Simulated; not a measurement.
# Cr2O6Bi2, PBE: a self-consistent calculation at fixed positions

Program: an electronic-structure code (development build), plane waves with its own PAW datasets. The cell is a known structure type with other elements put in, at an estimated volume. It was generated, and needn't be a real material.

## Input

Lengths are in Å, energies in eV and positions fractional. Keys for the starting density, mixing and convergence are left out.

```yaml
crystal:
  lattice:
    - [3.96275051, 0.0, 0.0]
    - [0.0, 3.96275051, 0.0]
    - [0.0, 0.0, 7.92550102]
  atoms:
    - { symbol: Cr, position: [0.0, 0.0, 0.0], spin: 3.0 }
    - { symbol: Cr, position: [0.0, 0.0, 0.5], spin: -3.0 }
    - { symbol: O, position: [0.5, 0.0, 0.0] }
    - { symbol: O, position: [0.5, 0.0, 0.5] }
    - { symbol: O, position: [0.0, 0.5, 0.0] }
    - { symbol: O, position: [0.0, 0.5, 0.5] }
    - { symbol: O, position: [0.0, 0.0, 0.25] }
    - { symbol: O, position: [0.0, 0.0, 0.75] }
    - { symbol: Bi, position: [0.5, 0.5, 0.25] }
    - { symbol: Bi, position: [0.5, 0.5, 0.75] }
kpoints:
  mp_grid: { grid: [5, 5, 3], shift: [0.5, 0.5, 0.0] }
magnetization:
  spin_polarized: true
scf:
  occupations: { method: fermi_dirac }
hamiltonian:
  pseudopotentials: { kind: paw }
  xc: pbe
basis:
  ecutwfc: 420
```

## Result

- Free energy: -34952.3049 eV per cell, -3495.2305 eV per atom (its zero depends on the PAW datasets)
- Energy extrapolated to zero smearing: -34952.2729 eV per cell
- Valence electrons: 94
- k-points at the start of the run: 12
- Spin: collinear
- Total spin moment of the cell: about 0.0 μB

Electrons near each atom are the smooth valence density's integral over a sphere (radii in Å: Cr 1.40, O 0.95, Bi 1.40). The spheres may overlap, only waves up to 11 Å⁻¹ are summed, and the values aren't ionic charges. The spin moments are the program's own, from other spheres that don't overlap.

| Atom | Electrons | Spin moment, μB |
|---|---|---|
| Cr 1 | 14.10 | 2.23 |
| Cr 2 | 14.10 | -2.23 |
| O 3 | 5.63 | 0.00 |
| O 4 | 5.63 | 0.00 |
| O 5 | 5.63 | 0.00 |
| O 6 | 5.63 | 0.00 |
| O 7 | 5.63 | 0.00 |
| O 8 | 5.63 | 0.00 |
| Bi 9 | 12.36 | 0.00 |
| Bi 10 | 12.36 | 0.00 |

Long-wave Fourier components of the smooth valence density, as the integral over the cell of the density times exp(-iG·r), in electrons:

| h k l | d, Å | Re | Im |
|---|---|---|---|
| 0 0 2 | 3.963 | 12.1 | 0.00 |
| 0 1 0 | 3.963 | 12.1 | 0.00 |
| 1 0 0 | 3.963 | 12.1 | 0.00 |
| 0 1 2 | 2.802 | 23.6 | 0.00 |
| 0 1 -2 | 2.802 | 23.6 | 0.00 |
| 1 0 2 | 2.802 | 23.6 | 0.00 |
| 1 0 -2 | 2.802 | 23.6 | 0.00 |
| 1 1 0 | 2.802 | 23.6 | 0.00 |
| 1 -1 0 | 2.802 | 23.6 | 0.00 |
| 1 1 2 | 2.288 | -17.3 | 0.00 |
| 1 1 -2 | 2.288 | -17.3 | 0.00 |
| 1 -1 2 | 2.288 | -17.3 | 0.00 |
| 1 -1 -2 | 2.288 | -17.3 | 0.00 |
| 0 0 4 | 1.981 | 39.6 | 0.00 |

This state isn't known to be the ground state.
